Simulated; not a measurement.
# Os4P8, PBEsol: a self-consistent calculation at fixed positions

Program: an electronic-structure code (development build), plane waves with its own PAW datasets. The cell is strained, with displaced atoms. It was generated, and needn't be a real material.

## Input

Lengths are in Å, energies in eV and positions fractional. Keys for the starting density, mixing and convergence are left out.

```yaml
crystal:
  lattice:
    - [5.231841, -0.109217, -0.207823]
    - [-0.126367, 6.031442, 0.082569]
    - [-0.237783, 0.081651, 5.762493]
  atoms:
    - { symbol: Os, position: [0.996668, 0.008433, 0.995078] }
    - { symbol: Os, position: [0.028284, 0.993988, 0.504389] }
    - { symbol: Os, position: [0.486427, 0.495302, 0.239027] }
    - { symbol: Os, position: [0.485515, 0.501087, 0.743402] }
    - { symbol: P, position: [0.145787, 0.382753, 0.992795] }
    - { symbol: P, position: [0.157351, 0.37392, 0.487808] }
    - { symbol: P, position: [0.828585, 0.6246, 0.009888] }
    - { symbol: P, position: [0.838167, 0.630295, 0.49469] }
    - { symbol: P, position: [0.674122, 0.14619, 0.245972] }
    - { symbol: P, position: [0.678862, 0.149575, 0.768556] }
    - { symbol: P, position: [0.353593, 0.888454, 0.22579] }
    - { symbol: P, position: [0.314403, 0.880582, 0.74483] }
kpoints:
  mp_grid: { grid: [4, 3, 3], shift: [0.0, 0.0, 0.0] }
magnetization:
  spin_polarized: false
scf:
  occupations: { method: tetrahedron }
  lower_state_search: "off"
hamiltonian:
  pseudopotentials: { kind: paw }
  xc: pbesol
basis:
  ecutwfc: 420
```

## Result

- Free energy: -50929.1175 eV per cell, -4244.0931 eV per atom (its zero depends on the PAW datasets)
- Valence electrons: 104
- k-points at the start of the run: 19
- Spin: not polarised

Electrons near each atom are the smooth valence density's integral over a sphere (radii in Å: Os 1.40, P 1.39). The spheres may overlap, only waves up to 11 Å⁻¹ are summed, and the values aren't ionic charges.

| Atom | Electrons |
|---|---|
| Os 1 | 15.36 |
| Os 2 | 15.37 |
| Os 3 | 15.31 |
| Os 4 | 15.22 |
| P 5 | 5.08 |
| P 6 | 5.04 |
| P 7 | 4.93 |
| P 8 | 4.83 |
| P 9 | 4.87 |
| P 10 | 4.90 |
| P 11 | 4.84 |
| P 12 | 5.22 |

Long-wave Fourier components of the smooth valence density, as the integral over the cell of the density times exp(-iG·r), in electrons:

| h k l | d, Å | Re | Im |
|---|---|---|---|
| 0 1 0 | 6.026 | -0.54 | -1.37 |
| 0 0 1 | 5.747 | 1.32 | 0.41 |
| 1 0 0 | 5.216 | 0.80 | -3.81 |
| 0 1 1 | 4.213 | -0.44 | -0.36 |
| 0 1 -1 | 4.107 | 0.38 | -1.98 |
| 1 0 -1 | 4.026 | -1.12 | 1.48 |
| 1 -1 0 | 4.024 | 37.4 | -0.48 |
| 1 1 0 | 3.868 | 37.7 | -0.37 |
| 1 0 1 | 3.717 | 0.10 | 3.53 |
| 1 -1 -1 | 3.426 | -0.14 | 2.47 |
| 1 1 -1 | 3.275 | 0.21 | -0.65 |
| 1 -1 1 | 3.181 | -0.33 | 3.50 |
| 1 1 1 | 3.147 | 0.79 | 2.33 |
| 0 2 0 | 3.013 | 35.6 | 0.32 |

This state isn't known to be the ground state.
